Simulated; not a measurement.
# O8H4P2Cs2, r2SCAN: a self-consistent calculation at fixed positions

Program: an electronic-structure code (development build), plane waves with its own PAW datasets. The cell is disordered. It was generated, and needn't be a real material.

## Input

Lengths are in Å, energies in eV and positions fractional. Keys for the starting density, mixing and convergence are left out.

```yaml
crystal:
  lattice:
    - [6.464831, 0.564847, -0.505741]
    - [0.491415, 6.193281, -0.300994]
    - [-0.347745, -0.794065, 6.763491]
  atoms:
    - { symbol: O, position: [0.471875, 0.397916, 0.793187] }
    - { symbol: O, position: [0.19063, 0.841013, 0.117098] }
    - { symbol: H, position: [0.736083, 0.638017, 0.961848] }
    - { symbol: H, position: [0.707493, 0.7874, 0.317864] }
    - { symbol: P, position: [0.140072, 0.110591, 0.453564] }
    - { symbol: P, position: [0.856349, 0.299113, 0.904239] }
    - { symbol: O, position: [0.650959, 0.078541, 0.632018] }
    - { symbol: O, position: [0.494382, 0.82209, 0.146316] }
    - { symbol: H, position: [0.155242, 0.34386, 0.928757] }
    - { symbol: H, position: [0.516843, 0.933, 0.425981] }
    - { symbol: O, position: [0.918673, 0.991606, 0.190705] }
    - { symbol: O, position: [0.909333, 0.648218, 0.1738] }
    - { symbol: O, position: [0.484897, 0.713111, 0.861709] }
    - { symbol: O, position: [0.519885, 0.759355, 0.594343] }
    - { symbol: Cs, position: [0.504025, 0.340141, 0.254283] }
    - { symbol: Cs, position: [0.021269, 0.670627, 0.651781] }
kpoints:
  mp_grid: { grid: [3, 3, 3], shift: [0.5, 0.5, 0.5] }
magnetization:
  spin_polarized: false
scf:
  occupations: { method: fermi_dirac }
  lower_state_search: "off"
hamiltonian:
  pseudopotentials: { kind: paw }
  xc: r2scan
basis:
  ecutwfc: 500
```

## Result

- Free energy: -17466.8073 eV per cell, -1091.6755 eV per atom (its zero depends on the PAW datasets)
- Energy extrapolated to zero smearing: -17466.6202 eV per cell
- Valence electrons: 80
- k-points at the start of the run: 14
- Spin: not polarised

Electrons near each atom are the smooth valence density's integral over a sphere (radii in Å: O 0.95, H 0.66, P 1.39, Cs 1.40). The spheres may overlap, only waves up to 11 Å⁻¹ are summed, and the values aren't ionic charges.

| Atom | Electrons |
|---|---|
| O 1 | 5.23 |
| O 2 | 5.20 |
| H 3 | 0.41 |
| H 4 | 0.40 |
| P 5 | 3.69 |
| P 6 | 3.71 |
| O 7 | 5.25 |
| O 8 | 5.29 |
| H 9 | 0.50 |
| H 10 | 0.41 |
| O 11 | 5.25 |
| O 12 | 5.28 |
| O 13 | 5.19 |
| O 14 | 5.26 |
| Cs 15 | 6.69 |
| Cs 16 | 6.68 |

Long-wave Fourier components of the smooth valence density, as its integral over the cell times exp(-iG·r), in electrons:

| h k l | d, Å | Re | Im |
|---|---|---|---|
| 0 0 1 | 6.679 | 4.76 | -2.25 |
| 1 0 0 | 6.375 | -9.90 | 4.40 |
| 0 1 0 | 6.063 | 2.17 | 14.8 |
| 1 0 -1 | 4.895 | 2.73 | 7.26 |
| 0 1 -1 | 4.862 | -6.61 | 12.5 |
| 1 1 0 | 4.762 | 6.27 | 1.23 |
| 1 0 1 | 4.372 | 0.41 | -10.1 |
| 1 1 -1 | 4.307 | 7.25 | -4.71 |
| 0 1 1 | 4.191 | -1.23 | -3.77 |
| 1 -1 0 | 4.099 | 0.36 | 0.99 |
| 1 1 1 | 3.555 | 5.59 | -5.10 |
| 1 -1 1 | 3.538 | -7.67 | -5.97 |
| 1 -1 -1 | 3.451 | 8.83 | 1.97 |
| 0 0 2 | 3.340 | -11.8 | -16.8 |

This state isn't known to be the ground state.
